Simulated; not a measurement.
# Rb7O2Au5, r2SCAN: a self-consistent calculation at fixed positions

Program: an electronic-structure code (development build), plane waves with its own PAW datasets. The cell matches entry 1510569 of the Crystallography Open Database, at 0.963 times its volume per atom.

## Input

Lengths are in Å, energies in eV and positions fractional. Keys for the starting density, mixing and convergence are left out.

```yaml
crystal:
  lattice:
    - [-2.80653725, 4.60499199, 8.21819272]
    - [2.80653725, -4.60499199, 8.21819272]
    - [2.80653725, 4.60499199, -8.21819272]
  atoms:
    - { symbol: Rb, position: [0.5, 0.0, 0.5] }
    - { symbol: O, position: [0.22, 0.0, 0.22] }
    - { symbol: O, position: [0.78, 0.0, 0.78] }
    - { symbol: Au, position: [0.0, 0.0, 0.0] }
    - { symbol: Au, position: [0.193, 0.693, 0.5] }
    - { symbol: Au, position: [0.807, 0.307, 0.5] }
    - { symbol: Rb, position: [0.789, 0.5, 0.289] }
    - { symbol: Rb, position: [0.211, 0.5, 0.711] }
    - { symbol: Rb, position: [0.388, 0.166, 0.222] }
    - { symbol: Rb, position: [0.944, 0.166, 0.778] }
    - { symbol: Rb, position: [0.612, 0.834, 0.778] }
    - { symbol: Rb, position: [0.056, 0.834, 0.222] }
    - { symbol: Au, position: [0.348, 0.348, 0.0] }
    - { symbol: Au, position: [0.652, 0.652, 0.0] }
kpoints:
  mp_grid: { grid: [3, 4, 4], shift: [0.5, 0.5, 0.5] }
magnetization:
  spin_polarized: false
scf:
  occupations: { method: fermi_dirac, width: 0.0157 }
  lower_state_search: "off"
hamiltonian:
  pseudopotentials: { kind: paw }
  xc: r2scan
basis:
  ecutwfc: 500
```

## Result

- Free energy: -89904.7087 eV per cell, -6421.7649 eV per atom (its zero depends on the PAW datasets)
- Energy extrapolated to zero smearing: -89904.7087 eV per cell
- Valence electrons: 170
- k-points at the start of the run: 24
- Spin: not polarised

Electrons near each atom are the smooth valence density's integral over a sphere (radii in Å: Rb 1.40, O 0.95, Au 1.40). The spheres may overlap, only waves up to 11 Å⁻¹ are summed, and the values aren't ionic charges.

| Atom | Electrons |
|---|---|
| Rb 1 | 7.51 |
| O 2 | 5.64 |
| O 3 | 5.64 |
| Au 4 | 18.04 |
| Au 5 | 17.81 |
| Au 6 | 17.81 |
| Rb 7 | 7.49 |
| Rb 8 | 7.49 |
| Rb 9 | 7.48 |
| Rb 10 | 7.48 |
| Rb 11 | 7.48 |
| Rb 12 | 7.48 |
| Au 13 | 17.78 |
| Au 14 | 17.78 |

Long-wave Fourier components of the smooth valence density, as its integral over the cell times exp(-iG·r), in electrons:

| h k l | d, Å | Re | Im |
|---|---|---|---|
| 1 1 -1 | 8.218 | -0.93 | 0.00 |
| 0 1 -1 | 8.035 | 10.6 | 0.00 |
| 1 0 0 | 8.035 | 10.6 | 0.00 |
| 0 1 0 | 5.312 | 4.17 | 0.00 |
| 1 0 -1 | 5.312 | 4.17 | 0.00 |
| 0 0 1 | 4.793 | 12.7 | 0.00 |
| 1 -1 0 | 4.793 | 12.7 | 0.00 |
| 1 2 -2 | 4.709 | 12.5 | 0.00 |
| 2 1 -1 | 4.709 | 12.5 | 0.00 |
| 1 -1 1 | 4.605 | 38.9 | 0.00 |
| 0 2 -1 | 4.140 | 18.5 | 0.00 |
| 1 1 -2 | 4.140 | 18.5 | 0.00 |
| 2 0 -1 | 4.140 | 18.5 | 0.00 |
| 1 1 0 | 4.140 | 18.5 | 0.00 |

This state isn't known to be the ground state.
